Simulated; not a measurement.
# DyAs, r2SCAN +U with spin-orbit coupling: a self-consistent calculation at fixed positions

Program: an electronic-structure code (development build), plane waves with its own PAW datasets. The cell is a known structure type with other elements put in, at an estimated volume. It was generated, and needn't be a real material.

## Input

Lengths are in Å, energies in eV and positions fractional. Keys for the starting density, mixing and convergence are left out.

```yaml
crystal:
  lattice:
    - [0.0, 2.90836636, 2.90836636]
    - [2.90836636, 0.0, 2.90836636]
    - [2.90836636, 2.90836636, 0.0]
  atoms:
    - { symbol: Dy, position: [0.0, 0.0, 0.0] }
    - { symbol: As, position: [0.5, 0.5, 0.5] }
kpoints:
  mp_grid: { grid: [5, 5, 5], shift: [0.0, 0.0, 0.0] }
magnetization:
  noncollinear: true
  spin_orbit: true
scf:
  occupations: { method: fermi_dirac }
hamiltonian:
  pseudopotentials: { kind: paw_fr }
  xc: r2scan
  hubbard:
    projectors: all-electron-ortho-atomic
    sites: [{ species: Dy, l: f, u_eff: 4.0 }]
basis:
  ecutwfc: 500
```

## Result

- Free energy: -15457.0000 eV per cell, -7728.5000 eV per atom (its zero depends on the PAW datasets)
- Energy extrapolated to zero smearing: -15456.9392 eV per cell
- Valence electrons: 35
- k-points at the start of the run: 63 (the crystal's symmetry wasn't imposed)
- Spin: spinor wavefunctions, with every site's spin moment under 0.01 μB

Electrons near each atom are the smooth valence density's integral over a sphere (radii in Å: Dy 1.40, As 1.40). The spheres may overlap, only waves up to 11 Å⁻¹ are summed, and the values aren't ionic charges.

| Atom | Electrons |
|---|---|
| Dy 1 | 17.77 |
| As 2 | 14.23 |

Eigenvalues of the Hubbard occupation matrices (spin and orbital together):

- Dy 1 4f: 0.00 0.00 0.01 0.01 0.69 0.69 1.00 1.00 1.00 1.00 1.00 1.00 1.00 1.00

Long-wave Fourier components of the smooth valence density, as its integral over the cell times exp(-iG·r), in electrons:

| h k l | d, Å | Re | Im |
|---|---|---|---|
| 0 0 1 | 3.358 | 2.67 | 0.00 |
| 0 1 0 | 3.358 | 2.67 | 0.00 |
| 1 0 0 | 3.358 | 2.67 | 0.00 |
| 1 1 1 | 3.358 | 2.67 | 0.00 |
| 0 1 1 | 2.908 | 22.2 | 0.00 |
| 1 0 1 | 2.908 | 22.2 | 0.00 |
| 1 1 0 | 2.908 | 22.2 | 0.00 |
| 0 1 -1 | 2.057 | 16.2 | 0.00 |
| 1 0 -1 | 2.057 | 16.2 | 0.00 |
| 1 1 2 | 2.057 | 16.2 | 0.00 |
| 1 2 1 | 2.057 | 16.2 | 0.00 |
| 1 -1 0 | 2.057 | 16.2 | 0.00 |
| 2 1 1 | 2.057 | 16.2 | 0.00 |
| 0 1 2 | 1.754 | 1.11 | 0.00 |

A later search on this cell and these settings reached a lower state, so the state above isn't the ground state. An open f shell has many self-consistent states, and a run often ends in a higher one.
